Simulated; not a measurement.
# Si2Pt2La, r2SCAN: a self-consistent calculation at fixed positions

Program: an electronic-structure code (development build), plane waves with its own PAW datasets. The cell is disordered. It was generated, and needn't be a real material.

## Input

Lengths are in Å, energies in eV and positions fractional. Keys for the starting density, mixing and convergence are left out.

```yaml
crystal:
  lattice:
    - [4.176213, -0.870774, 0.780797]
    - [-0.322374, 4.932497, -0.63532]
    - [-0.448044, 0.532802, 4.852569]
  atoms:
    - { symbol: Si, position: [0.372347, 0.963897, 0.832447] }
    - { symbol: Si, position: [0.506386, 0.615662, 0.151018] }
    - { symbol: Pt, position: [0.015957, 0.867986, 0.358219] }
    - { symbol: Pt, position: [0.619739, 0.166219, 0.255443] }
    - { symbol: La, position: [0.041869, 0.381828, 0.730381] }
kpoints:
  mp_grid: { grid: [4, 4, 4], shift: [0.0, 0.5, 0.0] }
magnetization:
  spin_polarized: false
scf:
  occupations: { method: fermi_dirac }
  lower_state_search: "off"
hamiltonian:
  pseudopotentials: { kind: paw }
  xc: r2scan
basis:
  ecutwfc: 500
```

## Result

- Free energy: -32618.5467 eV per cell, -6523.7093 eV per atom (its zero depends on the PAW datasets)
- Energy extrapolated to zero smearing: -32618.5086 eV per cell
- Valence electrons: 55
- k-points at the start of the run: 32
- Spin: not polarised

Electrons near each atom are the smooth valence density's integral over a sphere (radii in Å: Si 1.40, Pt 1.40, La 1.40). The spheres may overlap, only waves up to 11 Å⁻¹ are summed, and the values aren't ionic charges.

| Atom | Electrons |
|---|---|
| Si 1 | 3.33 |
| Si 2 | 3.35 |
| Pt 3 | 17.05 |
| Pt 4 | 17.16 |
| La 5 | 8.30 |

Long-wave Fourier components of the smooth valence density, as its integral over the cell times exp(-iG·r), in electrons:

| h k l | d, Å | Re | Im |
|---|---|---|---|
| 0 0 1 | 4.891 | -8.00 | -18.9 |
| 0 1 0 | 4.778 | 12.6 | -4.47 |
| 1 0 0 | 4.149 | 6.23 | 5.00 |
| 1 -1 0 | 3.695 | -7.62 | -9.21 |
| 0 1 1 | 3.430 | -4.66 | -18.1 |
| 0 1 -1 | 3.406 | -5.02 | 9.66 |
| 1 0 1 | 3.275 | 0.32 | 4.22 |
| 1 0 -1 | 3.063 | -16.8 | -3.47 |
| 1 -1 1 | 3.029 | -15.9 | 7.16 |
| 1 -1 -1 | 2.873 | 8.35 | 3.16 |
| 1 1 0 | 2.768 | 6.92 | 13.8 |
| 1 1 1 | 2.461 | 10.6 | -13.8 |
| 0 0 2 | 2.445 | -13.3 | 8.39 |
| 0 2 0 | 2.389 | -4.49 | 3.23 |

This state isn't known to be the ground state.
